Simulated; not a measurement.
# Ni2S2Bi, r2SCAN with spin-orbit coupling: a self-consistent calculation at fixed positions

Program: an electronic-structure code (development build), plane waves with its own PAW datasets. The cell is a known structure type with other elements put in, at an estimated volume. It was generated, and needn't be a real material.

## Input

Lengths are in Å, energies in eV and positions fractional. Keys for the starting density, mixing and convergence are left out.

```yaml
crystal:
  lattice:
    - [0.0, 3.853256, 0.0]
    - [3.853256, 0.0, 0.0]
    - [1.926628, 1.926628, -6.488144]
  atoms:
    - { symbol: Ni, position: [0.75, 0.25, 0.5], spin: 2, spin_axis: [0.0, 1.0, 0.0] }
    - { symbol: Ni, position: [0.25, 0.75, 0.5], spin: 2, spin_axis: [0.0, 1.0, 0.0] }
    - { symbol: S, position: [0.36, 0.36, 0.28] }
    - { symbol: S, position: [0.64, 0.64, 0.72] }
    - { symbol: Bi, position: [0.0, 0.0, 0.0] }
kpoints:
  mp_grid: { grid: [5, 5, 3], shift: [0.0, 0.0, 0.5] }
magnetization:
  noncollinear: true
  spin_orbit: true
scf:
  occupations: { method: fermi_dirac }
hamiltonian:
  pseudopotentials: { kind: paw_fr }
  xc: r2scan
basis:
  ecutwfc: 500
```

## Result

- Free energy: -25876.2873 eV per cell, -5175.2575 eV per atom (its zero depends on the PAW datasets)
- Energy extrapolated to zero smearing: -25876.2279 eV per cell
- Valence electrons: 63
- k-points at the start of the run: 38
- Spin: spinor wavefunctions
- Total spin moment of the cell: about (0.0, 1.9, 0.0) μB

Electrons near each atom are the smooth valence density's integral over a sphere (radii in Å: Ni 1.38, S 1.32, Bi 1.40). The spheres may overlap, only waves up to 11 Å⁻¹ are summed, and the values aren't ionic charges. The spin moments are the program's own, under a smooth weight round each atom that overlaps its neighbours', so an atom can show some of a neighbour's spin and they needn't add up to the total.

| Atom | Electrons | Spin moment (x, y, z), μB |
|---|---|---|
| Ni 1 | 17.56 | 0.00, 0.90, 0.00 |
| Ni 2 | 17.56 | 0.00, 0.90, 0.00 |
| S 3 | 5.35 | 0.00, 0.16, 0.00 |
| S 4 | 5.35 | 0.00, 0.16, 0.00 |
| Bi 5 | 12.68 | 0.00, -0.09, 0.00 |

Long-wave Fourier components of the smooth valence density, as its integral over the cell times exp(-iG·r), in electrons:

| h k l | d, Å | Re | Im |
|---|---|---|---|
| 0 0 1 | 6.488 | -22.7 | 0.00 |
| 0 1 0 | 3.694 | 5.05 | 0.00 |
| 0 1 1 | 3.694 | 5.05 | 0.00 |
| 1 0 0 | 3.694 | 5.05 | 0.00 |
| 1 0 1 | 3.694 | 5.05 | 0.00 |
| 0 0 2 | 3.244 | 31.2 | 0.00 |
| 0 1 2 | 2.877 | 11.7 | 0.00 |
| 0 1 -1 | 2.877 | 11.7 | 0.00 |
| 1 0 2 | 2.877 | 11.7 | 0.00 |
| 1 0 -1 | 2.877 | 11.7 | 0.00 |
| 1 1 1 | 2.725 | -14.5 | 0.00 |
| 1 -1 0 | 2.725 | -14.5 | 0.00 |
| 1 1 0 | 2.512 | 30.4 | 0.00 |
| 1 1 2 | 2.512 | 30.4 | 0.00 |

This state isn't known to be the ground state.
